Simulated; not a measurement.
# H4F6Zr2, a composed functional: a self-consistent calculation at fixed positions

Program: an electronic-structure code (development build), plane waves with its own PAW datasets. The cell is a known structure type with other elements put in, at an estimated volume, with no exact symmetry. It was generated, and needn't be a real material.

## Input

Lengths are in Å, energies in eV and positions fractional. Keys for the starting density, mixing and convergence are left out.

```yaml
crystal:
  lattice:
    - [2.62590868, 4.47001461, 0.00421927]
    - [2.74839864, -4.54337756, -0.00660315]
    - [2.06078401, -0.03409648, -4.96862223]
  atoms:
    - { symbol: H, position: [0.735676, 0.256818, 0.753336] }
    - { symbol: H, position: [0.267694, 0.73048, 0.256622] }
    - { symbol: F, position: [0.513904, 0.00067, 0.504465] }
    - { symbol: F, position: [0.9866, 0.498798, 0.002853] }
    - { symbol: Zr, position: [0.056073, 0.882968, 0.7651] }
    - { symbol: Zr, position: [0.909573, 0.060242, 0.261375] }
    - { symbol: F, position: [0.867817, 0.700031, 0.525619] }
    - { symbol: F, position: [0.34764, 0.123207, 0.962626] }
    - { symbol: F, position: [0.157985, 0.307683, 0.494336] }
    - { symbol: F, position: [0.675503, 0.838434, 0.025278] }
    - { symbol: H, position: [0.440666, 0.567894, 0.749481] }
    - { symbol: H, position: [0.570238, 0.419429, 0.274534] }
kpoints:
  mp_grid: { grid: [4, 4, 4], shift: [0.0, 0.0, 0.0] }
magnetization:
  spin_polarized: false
scf:
  occupations: { method: fermi_dirac }
  lower_state_search: "off"
hamiltonian:
  pseudopotentials: { kind: paw }
  xc: { exchange: { b88: 0.82, rpbe: 0.18 }, correlation: lda }
basis:
  ecutwfc: 420
```

## Result

- Free energy: -13460.1048 eV per cell, -1121.6754 eV per atom (its zero depends on the PAW datasets)
- Energy extrapolated to zero smearing: -13459.9542 eV per cell
- Valence electrons: 70
- k-points at the start of the run: 36
- Spin: not polarised

Electrons near each atom are the smooth valence density's integral over a sphere (radii in Å: H 0.66, F 0.96, Zr 1.40). The spheres may overlap, only waves up to 11 Å⁻¹ are summed, and the values aren't ionic charges.

| Atom | Electrons |
|---|---|
| H 1 | 0.53 |
| H 2 | 0.54 |
| F 3 | 6.75 |
| F 4 | 6.76 |
| Zr 5 | 10.42 |
| Zr 6 | 10.13 |
| F 7 | 6.84 |
| F 8 | 6.72 |
| F 9 | 6.73 |
| F 10 | 6.77 |
| H 11 | 0.58 |
| H 12 | 0.56 |

Long-wave Fourier components of the smooth valence density, as its integral over the cell times exp(-iG·r), in electrons:

| h k l | d, Å | Re | Im |
|---|---|---|---|
| 0 0 1 | 4.968 | -0.09 | 1.35 |
| 1 -1 0 | 4.505 | 6.59 | -1.74 |
| 0 1 0 | 4.392 | 15.3 | 3.32 |
| 1 0 0 | 4.303 | 13.5 | 2.42 |
| 0 1 1 | 4.044 | -6.88 | 0.81 |
| 1 0 1 | 3.967 | 5.70 | 1.17 |
| 1 -1 -1 | 3.341 | -15.3 | -1.56 |
| 1 -1 1 | 3.333 | 10.6 | -2.83 |
| 0 1 -1 | 2.845 | 3.87 | 1.91 |
| 1 0 -1 | 2.822 | -5.97 | 0.18 |
| 1 1 1 | 2.665 | -1.33 | -3.53 |
| 1 -2 0 | 2.598 | -0.60 | -1.84 |
| 0 1 2 | 2.569 | 0.18 | 1.50 |
| 1 0 2 | 2.547 | -1.26 | -0.26 |

This state isn't known to be the ground state.
